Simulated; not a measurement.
# SbAg, PBE with spin-orbit coupling: a self-consistent calculation at fixed positions

Program: an electronic-structure code (development build), plane waves with its own PAW datasets. The cell is a crystal's, with a point defect. It was generated, and needn't be a real material.

## Input

Lengths are in Å, energies in eV and positions fractional. Keys for the starting density, mixing and convergence are left out.

```yaml
crystal:
  lattice:
    - [-0.0003, 3.33402, 3.332096]
    - [3.333691, -0.000617, 3.332413]
    - [3.334212, 3.334859, -0.001139]
  atoms:
    - { symbol: Sb, position: [1.0e-05, 0.027044, 0.998238] }
    - { symbol: Ag, position: [0.228621, 0.286939, 0.214533] }
kpoints:
  mp_grid: { grid: [5, 5, 5], shift: [0.0, 0.0, 0.0] }
magnetization:
  noncollinear: true
  spin_orbit: true
scf:
  occupations: { method: cold, width: 0.062 }
hamiltonian:
  pseudopotentials: { kind: paw_fr }
  xc: pbe
basis:
  ecutwfc: 420
```

## Result

- Free energy: -14078.7210 eV per cell, -7039.3605 eV per atom (its zero depends on the PAW datasets)
- Energy extrapolated to zero smearing: -14078.7216 eV per cell
- Valence electrons: 34
- k-points at the start of the run: 63
- Spin: spinor wavefunctions, with every site's spin moment under 0.01 μB

Electrons near each atom are the smooth valence density's integral over a sphere (radii in Å: Sb 1.40, Ag 1.40). The spheres may overlap, only waves up to 11 Å⁻¹ are summed, and the values aren't ionic charges.

| Atom | Electrons |
|---|---|
| Sb 1 | 12.92 |
| Ag 2 | 17.96 |

Long-wave Fourier components of the smooth valence density, as its integral over the cell times exp(-iG·r), in electrons:

| h k l | d, Å | Re | Im |
|---|---|---|---|
| 0 0 1 | 3.851 | 13.7 | -14.1 |
| 0 1 0 | 3.850 | 6.98 | -16.0 |
| 1 0 0 | 3.849 | 12.5 | -14.5 |
| 1 1 1 | 3.849 | 8.51 | 12.8 |
| 1 0 1 | 3.335 | -3.09 | -4.62 |
| 0 1 1 | 3.334 | -4.06 | -1.39 |
| 1 1 0 | 3.333 | -4.02 | -0.30 |
| 1 1 2 | 2.358 | 16.5 | 2.44 |
| 0 1 -1 | 2.358 | 16.1 | -5.76 |
| 1 -1 0 | 2.358 | 16.5 | 4.85 |
| 1 0 -1 | 2.357 | 17.2 | -0.98 |
| 2 1 1 | 2.357 | 16.8 | 1.51 |
| 1 2 1 | 2.357 | 16.8 | -3.35 |
| 1 0 2 | 2.011 | 1.27 | 7.13 |

This state isn't known to be the ground state.
